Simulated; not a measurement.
# NbNiF6, LDA with spin-orbit coupling: a self-consistent calculation at fixed positions

Program: an electronic-structure code (development build), plane waves with its own PAW datasets. The cell is a known structure type with other elements put in, at an estimated volume. It was generated, and needn't be a real material.

## Input

Lengths are in Å, energies in eV and positions fractional. Keys for the starting density, mixing and convergence are left out.

```yaml
crystal:
  lattice:
    - [0.0, 5.509481, 0.0]
    - [5.509481, 0.0, 0.0]
    - [2.754741, 2.754741, -4.203065]
  atoms:
    - { symbol: Nb, position: [0.0, 0.0, 0.0], spin: 1, spin_axis: [1.0, 0.0, 0.0] }
    - { symbol: Ni, position: [0.5, 0.5, 0.0], spin: 2, spin_axis: [-0.5, 0.86602, 0.0] }
    - { symbol: F, position: [0.244, 0.244, 0.0] }
    - { symbol: F, position: [0.244, 0.756, 0.0] }
    - { symbol: F, position: [0.756, 0.756, 0.0] }
    - { symbol: F, position: [0.756, 0.244, 0.0] }
    - { symbol: F, position: [0.216, 0.216, 0.568] }
    - { symbol: F, position: [0.784, 0.784, 0.432] }
kpoints:
  mp_grid: { grid: [4, 4, 4], shift: [0.0, 0.0, 0.0] }
magnetization:
  noncollinear: true
  spin_orbit: true
scf:
  occupations: { method: fermi_dirac }
hamiltonian:
  pseudopotentials: { kind: paw_fr }
  xc: lda
basis:
  ecutwfc: 420
```

## Result

- Free energy: -14982.4261 eV per cell, -1872.8033 eV per atom (its zero depends on the PAW datasets)
- Energy extrapolated to zero smearing: -14982.3662 eV per cell
- Valence electrons: 73
- k-points at the start of the run: 24
- Spin: spinor wavefunctions
- Total spin moment of the cell: about (-0.5, 0.9, 0.0) μB

Electrons near each atom are the smooth valence density's integral over a sphere (radii in Å: Nb 1.40, Ni 1.38, F 0.96). The spheres may overlap, only waves up to 11 Å⁻¹ are summed, and the values aren't ionic charges. The spin moments are the program's own, under a smooth weight round each atom that overlaps its neighbours', so an atom can show some of a neighbour's spin and they needn't add up to the total.

| Atom | Electrons | Spin moment (x, y, z), μB |
|---|---|---|
| Nb 1 | 12.84 | 0.03, -0.04, 0.00 |
| Ni 2 | 17.51 | -0.52, 0.91, 0.00 |
| F 3 | 6.75 | -0.03, 0.04, 0.00 |
| F 4 | 6.75 | -0.03, 0.04, 0.00 |
| F 5 | 6.75 | -0.03, 0.04, 0.00 |
| F 6 | 6.75 | -0.03, 0.04, 0.00 |
| F 7 | 6.76 | 0.00, 0.00, 0.00 |
| F 8 | 6.76 | 0.00, 0.00, 0.00 |

Long-wave Fourier components of the smooth valence density, as its integral over the cell times exp(-iG·r), in electrons:

| h k l | d, Å | Re | Im |
|---|---|---|---|
| 0 1 0 | 4.608 | -2.82 | 0.00 |
| 1 0 0 | 4.608 | -2.82 | 0.00 |
| 0 1 1 | 4.608 | -2.82 | 0.00 |
| 1 0 1 | 4.608 | -2.82 | 0.00 |
| 0 0 1 | 4.203 | 37.4 | 0.00 |
| 1 1 1 | 3.896 | 35.3 | 0.00 |
| 1 -1 0 | 3.896 | 35.3 | 0.00 |
| 1 1 0 | 2.857 | 9.89 | 0.00 |
| 1 -1 1 | 2.857 | 9.89 | 0.00 |
| 1 -1 -1 | 2.857 | 9.89 | 0.00 |
| 1 1 2 | 2.857 | 9.89 | 0.00 |
| 0 2 1 | 2.755 | 8.78 | 0.00 |
| 2 0 1 | 2.755 | 8.78 | 0.00 |
| 0 1 -1 | 2.498 | -12.0 | 0.00 |

This state isn't known to be the ground state.
